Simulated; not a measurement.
# ZrCs2Cl6, a composed functional: a self-consistent calculation at fixed positions

Program: an electronic-structure code (development build), plane waves with its own PAW datasets. The cell is strained, with displaced atoms. It was generated, and needn't be a real material.

## Input

Lengths are in Å, energies in eV and positions fractional. Keys for the starting density, mixing and convergence are left out.

```yaml
crystal:
  lattice:
    - [-0.00959, 5.097982, 5.218203]
    - [5.212822, -0.002261, 5.210874]
    - [5.176462, 5.054293, 0.034099]
  atoms:
    - { symbol: Zr, position: [0.00186, 0.01191, 0.005497] }
    - { symbol: Cs, position: [0.278276, 0.227436, 0.28423] }
    - { symbol: Cs, position: [0.734394, 0.769314, 0.735744] }
    - { symbol: Cl, position: [0.761139, 0.197646, 0.218037] }
    - { symbol: Cl, position: [0.238743, 0.781511, 0.248994] }
    - { symbol: Cl, position: [0.253547, 0.753607, 0.740968] }
    - { symbol: Cl, position: [0.764164, 0.274608, 0.728559] }
    - { symbol: Cl, position: [0.213617, 0.226677, 0.791235] }
    - { symbol: Cl, position: [0.720525, 0.8137, 0.240307] }
kpoints:
  mp_grid: { grid: [3, 3, 3], shift: [0.5, 0.0, 0.5] }
magnetization:
  spin_polarized: false
scf:
  occupations: { method: fermi_dirac }
  lower_state_search: "off"
hamiltonian:
  pseudopotentials: { kind: paw }
  xc: { exchange: { rpw86: 0.7, rpbe: 0.3 }, correlation: pbesol }
basis:
  ecutwfc: 420
```

## Result

- Free energy: -22248.5363 eV per cell, -2472.0596 eV per atom (its zero depends on the PAW datasets)
- Energy extrapolated to zero smearing: -22248.5363 eV per cell
- Valence electrons: 72
- k-points at the start of the run: 14
- Spin: not polarised

Electrons near each atom are the smooth valence density's integral over a sphere (radii in Å: Zr 1.40, Cs 1.40, Cl 1.28). The spheres may overlap, only waves up to 11 Å⁻¹ are summed, and the values aren't ionic charges.

| Atom | Electrons |
|---|---|
| Zr 1 | 10.42 |
| Cs 2 | 6.69 |
| Cs 3 | 6.67 |
| Cl 4 | 6.49 |
| Cl 5 | 6.26 |
| Cl 6 | 6.21 |
| Cl 7 | 6.23 |
| Cl 8 | 6.37 |
| Cl 9 | 6.28 |

Long-wave Fourier components of the smooth valence density, as the integral over the cell of the density times exp(-iG·r), in electrons:

| h k l | d, Å | Re | Im |
|---|---|---|---|
| 1 0 0 | 5.979 | 9.20 | -0.01 |
| 0 1 0 | 5.967 | 16.7 | -0.69 |
| 1 1 1 | 5.963 | 15.6 | -0.45 |
| 0 0 1 | 5.911 | 9.44 | -0.23 |
| 0 1 1 | 5.199 | 8.67 | -7.11 |
| 1 1 0 | 5.197 | 8.46 | -2.21 |
| 1 0 1 | 5.077 | 8.54 | 2.15 |
| 1 2 1 | 3.685 | 8.25 | -6.65 |
| 1 0 -1 | 3.666 | 7.09 | -1.43 |
| 1 -1 0 | 3.649 | 5.92 | 3.17 |
| 2 1 1 | 3.647 | 5.97 | -0.96 |
| 0 1 -1 | 3.617 | 7.10 | 2.88 |
| 1 1 2 | 3.616 | 6.71 | -6.01 |
| 0 2 1 | 3.138 | 5.92 | -3.80 |

This state isn't known to be the ground state.
